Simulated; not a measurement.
# K4Sb2Ta2Bi2S4, r2SCAN: a self-consistent calculation at fixed positions

Program: an electronic-structure code (development build), plane waves with its own PAW datasets. The cell is a stack of two films. It was generated, and needn't be a real material.

## Input

Lengths are in Å, energies in eV and positions fractional. Keys for the starting density, mixing and convergence are left out.

```yaml
crystal:
  lattice:
    - [4.421425, -0.010143, -0.019346]
    - [-0.018367, 7.875626, -0.032951]
    - [-0.050189, -0.047212, 11.607403]
  atoms:
    - { symbol: K, position: [0.202004, 0.448851, 0.11577] }
    - { symbol: K, position: [0.685617, 0.143353, 0.339721] }
    - { symbol: Sb, position: [0.195529, 0.995871, 0.107943] }
    - { symbol: Sb, position: [0.694615, 0.610726, 0.340005] }
    - { symbol: Ta, position: [0.715562, 0.79753, 0.110975] }
    - { symbol: Ta, position: [0.195241, 0.814169, 0.334559] }
    - { symbol: Bi, position: [0.176879, 0.132046, 0.654412] }
    - { symbol: Bi, position: [0.678485, 0.28311, 0.928557] }
    - { symbol: K, position: [0.684377, 0.639815, 0.659427] }
    - { symbol: K, position: [0.165255, 0.775833, 0.924123] }
    - { symbol: S, position: [0.67315, 0.281356, 0.533548] }
    - { symbol: S, position: [0.173501, 0.412834, 0.80449] }
    - { symbol: S, position: [0.158326, 0.837526, 0.51289] }
    - { symbol: S, position: [0.670831, 0.97749, 0.789876] }
kpoints:
  mp_grid: { grid: [4, 3, 2], shift: [0.5, 0.0, 0.0] }
magnetization:
  spin_polarized: false
scf:
  occupations: { method: fermi_dirac, width: 0.1253 }
  lower_state_search: "off"
hamiltonian:
  pseudopotentials: { kind: paw }
  xc: r2scan
basis:
  ecutwfc: 500
```

## Result

- Free energy: -67502.7356 eV per cell, -4821.6240 eV per atom (its zero depends on the PAW datasets)
- Energy extrapolated to zero smearing: -67502.5448 eV per cell
- Valence electrons: 146
- k-points at the start of the run: 12
- Spin: not polarised

Electrons near each atom are the smooth valence density's integral over a sphere (radii in Å: K 1.40, Sb 1.40, Ta 1.40, Bi 1.40, S 1.32). The spheres may overlap, only waves up to 11 Å⁻¹ are summed, and the values aren't ionic charges.

| Atom | Electrons |
|---|---|
| K 1 | 7.89 |
| K 2 | 7.98 |
| Sb 3 | 13.37 |
| Sb 4 | 13.24 |
| Ta 5 | 11.06 |
| Ta 6 | 11.38 |
| Bi 7 | 12.55 |
| Bi 8 | 12.66 |
| K 9 | 7.85 |
| K 10 | 8.01 |
| S 11 | 5.28 |
| S 12 | 5.23 |
| S 13 | 5.65 |
| S 14 | 5.24 |

Long-wave Fourier components of the smooth valence density, as its integral over the cell times exp(-iG·r), in electrons:

| h k l | d, Å | Re | Im |
|---|---|---|---|
| 0 0 1 | 11.607 | 8.29 | -11.1 |
| 0 1 0 | 7.875 | 13.4 | 10.5 |
| 0 1 -1 | 6.542 | -20.8 | -0.83 |
| 0 1 1 | 6.492 | 26.2 | -3.88 |
| 0 0 2 | 5.803 | -2.63 | -2.67 |
| 0 1 -2 | 4.691 | 3.66 | 8.14 |
| 0 1 2 | 4.654 | -1.23 | -18.5 |
| 1 0 0 | 4.421 | 1.30 | 1.11 |
| 1 0 -1 | 4.144 | 0.08 | -6.68 |
| 1 0 1 | 4.120 | 4.33 | -4.40 |
| 0 2 0 | 3.938 | -13.2 | -2.13 |
| 0 0 3 | 3.869 | 18.6 | -6.86 |
| 1 -1 0 | 3.863 | 5.08 | -22.3 |
| 1 1 0 | 3.848 | 10.5 | -13.4 |

This state isn't known to be the ground state.
